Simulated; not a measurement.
# HfIr3, r2SCAN: a self-consistent calculation at fixed positions

Program: an electronic-structure code (development build), plane waves with its own PAW datasets. The cell is a crystal's, with a point defect. It was generated, and needn't be a real material.

## Input

Lengths are in Å, energies in eV and positions fractional. Keys for the starting density, mixing and convergence are left out.

```yaml
crystal:
  lattice:
    - [3.925976, -0.002587, 0.00758]
    - [-0.002587, 3.91626, -0.00625]
    - [0.00758, -0.00625, 3.90983]
  atoms:
    - { symbol: Hf, position: [0.051372, 0.463215, 0.534631] }
    - { symbol: Ir, position: [0.521923, 0.979322, 0.516802] }
    - { symbol: Ir, position: [0.508524, 0.49631, 0.012907] }
    - { symbol: Ir, position: [0.980513, 0.002011, 0.928837] }
kpoints:
  mp_grid: { grid: [5, 5, 5], shift: [0.5, 0.5, 0.0] }
magnetization:
  spin_polarized: false
scf:
  occupations: { method: fermi_dirac }
  lower_state_search: "off"
hamiltonian:
  pseudopotentials: { kind: paw }
  xc: r2scan
basis:
  ecutwfc: 500
```

## Result

- Free energy: -51581.1305 eV per cell, -12895.2826 eV per atom (its zero depends on the PAW datasets)
- Energy extrapolated to zero smearing: -51581.0880 eV per cell
- Valence electrons: 77
- k-points at the start of the run: 63
- Spin: not polarised

Electrons near each atom are the smooth valence density's integral over a sphere (radii in Å: Hf 1.40, Ir 1.40). The spheres may overlap, only waves up to 11 Å⁻¹ are summed, and the values aren't ionic charges.

| Atom | Electrons |
|---|---|
| Hf 1 | 24.59 |
| Ir 2 | 16.36 |
| Ir 3 | 16.27 |
| Ir 4 | 16.46 |

Long-wave Fourier components of the smooth valence density, as its integral over the cell times exp(-iG·r), in electrons:

| h k l | d, Å | Re | Im |
|---|---|---|---|
| 1 0 0 | 3.926 | 6.89 | -2.60 |
| 0 1 0 | 3.916 | -7.50 | -3.50 |
| 0 0 1 | 3.910 | -8.60 | 10.0 |
| 1 0 1 | 2.776 | -6.60 | 12.6 |
| 1 -1 0 | 2.774 | -4.60 | 11.7 |
| 0 1 -1 | 2.771 | 5.00 | -0.01 |
| 1 1 0 | 2.771 | -7.27 | 2.32 |
| 1 0 -1 | 2.765 | -7.70 | -1.79 |
| 0 1 1 | 2.763 | 6.46 | 4.39 |
| 1 -1 1 | 2.268 | 29.2 | -9.45 |
| 1 1 1 | 2.261 | 33.0 | -2.08 |
| 1 1 -1 | 2.260 | 34.1 | 0.45 |
| 1 -1 -1 | 2.257 | 33.5 | -7.79 |
| 2 0 0 | 1.963 | 25.6 | -7.84 |

This state isn't known to be the ground state.
